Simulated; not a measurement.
# La2S8, PBE: a self-consistent calculation at fixed positions

Program: an electronic-structure code (development build), plane waves with its own PAW datasets. The cell is a crystal's, with a point defect. It was generated, and needn't be a real material.

## Input

Lengths are in Å, energies in eV and positions fractional. Keys for the starting density, mixing and convergence are left out.

```yaml
crystal:
  lattice:
    - [3.452715, 5.700056, 0.091657]
    - [3.430305, -5.686277, -0.044472]
    - [-0.045563, -0.080817, -6.730485]
  atoms:
    - { symbol: La, position: [0.728992, 0.254764, 0.752188] }
    - { symbol: S, position: [0.26326, 0.724833, 0.240095] }
    - { symbol: S, position: [0.151808, 0.845974, 0.757733] }
    - { symbol: S, position: [0.831251, 0.139963, 0.229468] }
    - { symbol: La, position: [0.407882, 0.62915, 0.742722] }
    - { symbol: S, position: [0.614039, 0.392404, 0.253325] }
    - { symbol: S, position: [0.21061, 0.210676, 0.008201] }
    - { symbol: S, position: [0.778129, 0.790245, 0.495864] }
    - { symbol: S, position: [0.782633, 0.785375, 0.996082] }
    - { symbol: S, position: [0.208997, 0.220935, 0.501716] }
kpoints:
  mp_grid: { grid: [3, 3, 3], shift: [0.5, 0.5, 0.5] }
magnetization:
  spin_polarized: false
scf:
  occupations: { method: fermi_dirac }
  lower_state_search: "off"
hamiltonian:
  pseudopotentials: { kind: paw }
  xc: pbe
basis:
  ecutwfc: 420
```

## Result

- Free energy: -19714.9344 eV per cell, -1971.4934 eV per atom (its zero depends on the PAW datasets)
- Energy extrapolated to zero smearing: -19714.7279 eV per cell
- Valence electrons: 70
- k-points at the start of the run: 14
- Spin: not polarised

Electrons near each atom are the smooth valence density's integral over a sphere (radii in Å: La 1.40, S 1.32). The spheres may overlap, only waves up to 11 Å⁻¹ are summed, and the values aren't ionic charges.

| Atom | Electrons |
|---|---|
| La 1 | 7.98 |
| S 2 | 4.84 |
| S 3 | 5.07 |
| S 4 | 4.87 |
| La 5 | 8.29 |
| S 6 | 4.85 |
| S 7 | 4.94 |
| S 8 | 5.03 |
| S 9 | 5.04 |
| S 10 | 4.98 |

Long-wave Fourier components of the smooth valence density, as its integral over the cell times exp(-iG·r), in electrons:

| h k l | d, Å | Re | Im |
|---|---|---|---|
| 0 0 1 | 6.729 | 0.81 | 6.65 |
| 1 0 0 | 5.899 | -2.43 | 1.90 |
| 0 1 0 | 5.880 | -0.14 | 0.21 |
| 1 -1 0 | 5.692 | 5.76 | 3.78 |
| 1 0 -1 | 4.490 | -1.80 | 2.89 |
| 0 1 1 | 4.429 | -2.68 | -1.32 |
| 0 1 -1 | 4.426 | 4.29 | 1.05 |
| 1 -1 -1 | 4.398 | 0.22 | 1.38 |
| 1 0 1 | 4.384 | 3.18 | -2.33 |
| 1 -1 1 | 4.295 | -1.58 | -2.08 |
| 1 1 0 | 3.441 | 10.6 | -0.16 |
| 0 0 2 | 3.364 | -9.23 | -1.10 |
| 2 -1 0 | 3.328 | 2.25 | -3.52 |
| 1 -2 0 | 3.318 | 3.14 | -2.65 |

This state isn't known to be the ground state.
